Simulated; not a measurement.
# Ga4P4Si, a composed functional: a self-consistent calculation at fixed positions

Program: an electronic-structure code (development build), plane waves with its own PAW datasets. The cell is a crystal's, with a point defect. It was generated, and needn't be a real material.

## Input

Lengths are in Å, energies in eV and positions fractional. Keys for the starting density, mixing and convergence are left out.

```yaml
crystal:
  lattice:
    - [-5.44253, 0.124848, 0.012157]
    - [-0.012157, -0.091654, 5.4748]
    - [2.590338, 5.587492, 2.639668]
  atoms:
    - { symbol: Ga, position: [0.025135, 0.002181, 0.997601] }
    - { symbol: Ga, position: [0.545528, 0.529558, 0.009197] }
    - { symbol: Ga, position: [0.747625, 0.750231, 0.480459] }
    - { symbol: Ga, position: [0.283447, 0.261943, 0.541919] }
    - { symbol: P, position: [0.877323, 0.110031, 0.234614] }
    - { symbol: P, position: [0.348196, 0.602206, 0.255243] }
    - { symbol: P, position: [0.603784, 0.878052, 0.761243] }
    - { symbol: P, position: [0.185572, 0.333003, 0.738583] }
    - { symbol: Si, position: [0.661371, 0.894257, 0.069354] }
kpoints:
  mp_grid: { grid: [4, 4, 3], shift: [0.0, 0.0, 0.0] }
magnetization:
  spin_polarized: false
scf:
  occupations: { method: cold, width: 0.1805 }
  lower_state_search: "off"
hamiltonian:
  pseudopotentials: { kind: paw }
  xc: { exchange: { slater: 0.5, rpbe: 0.5 }, correlation: lyp }
basis:
  ecutwfc: 420
```

## Result

- Free energy: -18475.0229 eV per cell, -2052.7803 eV per atom (its zero depends on the PAW datasets)
- Energy extrapolated to zero smearing: -18475.0234 eV per cell
- Valence electrons: 76
- k-points at the start of the run: 26
- Spin: not polarised

Electrons near each atom are the smooth valence density's integral over a sphere (radii in Å: Ga 1.40, P 1.39, Si 1.40). The spheres may overlap, only waves up to 11 Å⁻¹ are summed, and the values aren't ionic charges.

| Atom | Electrons |
|---|---|
| Ga 1 | 12.45 |
| Ga 2 | 12.55 |
| Ga 3 | 12.15 |
| Ga 4 | 13.06 |
| P 5 | 4.93 |
| P 6 | 4.66 |
| P 7 | 5.15 |
| P 8 | 5.42 |
| Si 9 | 4.56 |

Long-wave Fourier components of the smooth valence density, as its integral over the cell times exp(-iG·r), in electrons:

| h k l | d, Å | Re | Im |
|---|---|---|---|
| 0 0 1 | 5.689 | 3.27 | -0.08 |
| 0 1 0 | 4.997 | 1.97 | 2.79 |
| 1 0 0 | 4.995 | -4.41 | 2.28 |
| 0 1 1 | 4.869 | 8.92 | 3.70 |
| 1 0 -1 | 4.823 | -4.49 | 4.53 |
| 1 1 0 | 3.868 | -2.93 | -1.91 |
| 1 -1 -1 | 3.847 | -1.20 | -1.27 |
| 1 -1 0 | 3.271 | 39.0 | 5.96 |
| 1 1 1 | 3.212 | 34.7 | -17.1 |
| 1 1 -1 | 3.186 | 34.4 | 1.24 |
| 1 0 1 | 3.179 | 6.29 | 1.58 |
| 0 1 -1 | 3.167 | -2.22 | 1.57 |
| 1 -1 -2 | 3.108 | 33.8 | -6.06 |
| 0 1 2 | 3.070 | -6.94 | 4.33 |

This state isn't known to be the ground state.
